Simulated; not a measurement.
# Rb4Se6, LDA: a self-consistent calculation at fixed positions

Program: an electronic-structure code (development build), plane waves with its own PAW datasets. The cell matches entry 1527165 of the Crystallography Open Database, at 0.985 times its volume per atom.

## Input

Lengths are in Å, energies in eV and positions fractional. Keys for the starting density, mixing and convergence are left out.

```yaml
crystal:
  lattice:
    - [3.90851689, 5.40207185, 0.0]
    - [3.90851689, -5.40207185, 0.0]
    - [0.0, 0.0, -7.93743362]
  atoms:
    - { symbol: Rb, position: [0.0982, 0.9018, 0.0481] }
    - { symbol: Rb, position: [0.9018, 0.0982, 0.5481] }
    - { symbol: Se, position: [0.7883, 0.2117, 0.0] }
    - { symbol: Se, position: [0.2117, 0.7883, 0.5] }
    - { symbol: Se, position: [0.0736, 0.4014, 0.1727] }
    - { symbol: Se, position: [0.9264, 0.5986, 0.6727] }
    - { symbol: Se, position: [0.5986, 0.9264, 0.1727] }
    - { symbol: Se, position: [0.4014, 0.0736, 0.6727] }
    - { symbol: Rb, position: [0.5777, 0.4223, 0.3295] }
    - { symbol: Rb, position: [0.4223, 0.5777, 0.8295] }
kpoints:
  mp_grid: { grid: [3, 3, 3], shift: [0.0, 0.0, 0.0] }
magnetization:
  spin_polarized: false
scf:
  occupations: { method: fermi_dirac }
  lower_state_search: "off"
hamiltonian:
  pseudopotentials: { kind: paw }
  xc: lda
basis:
  ecutwfc: 420
```

## Result

- Free energy: -44990.5741 eV per cell, -4499.0574 eV per atom (its zero depends on the PAW datasets)
- Energy extrapolated to zero smearing: -44990.5683 eV per cell
- Valence electrons: 132
- k-points at the start of the run: 8
- Spin: not polarised

Electrons near each atom are the smooth valence density's integral over a sphere (radii in Å: Rb 1.40, Se 1.40). The spheres may overlap, only waves up to 11 Å⁻¹ are summed, and the values aren't ionic charges.

| Atom | Electrons |
|---|---|
| Rb 1 | 7.46 |
| Rb 2 | 7.46 |
| Se 3 | 14.99 |
| Se 4 | 14.99 |
| Se 5 | 15.00 |
| Se 6 | 15.00 |
| Se 7 | 15.00 |
| Se 8 | 15.00 |
| Rb 9 | 7.44 |
| Rb 10 | 7.44 |

Long-wave Fourier components of the smooth valence density, as its integral over the cell times exp(-iG·r), in electrons:

| h k l | d, Å | Re | Im |
|---|---|---|---|
| 0 1 0 | 6.333 | 8.37 | 0.00 |
| 1 0 0 | 6.333 | 8.37 | 0.00 |
| 1 -1 0 | 5.402 | -39.2 | 0.00 |
| 0 1 1 | 4.950 | -6.36 | -18.0 |
| 0 1 -1 | 4.950 | 6.36 | -18.0 |
| 1 0 1 | 4.950 | 6.36 | 18.0 |
| 1 0 -1 | 4.950 | -6.36 | 18.0 |
| 1 -1 1 | 4.466 | 29.2 | 28.0 |
| 1 -1 -1 | 4.466 | -29.2 | 28.0 |
| 0 0 2 | 3.969 | -0.33 | -38.9 |
| 1 1 0 | 3.909 | -3.07 | 0.00 |
| 0 1 2 | 3.363 | 15.2 | -12.9 |
| 0 1 -2 | 3.363 | 15.2 | 12.9 |
| 1 0 2 | 3.363 | 15.2 | -12.9 |

This state isn't known to be the ground state.
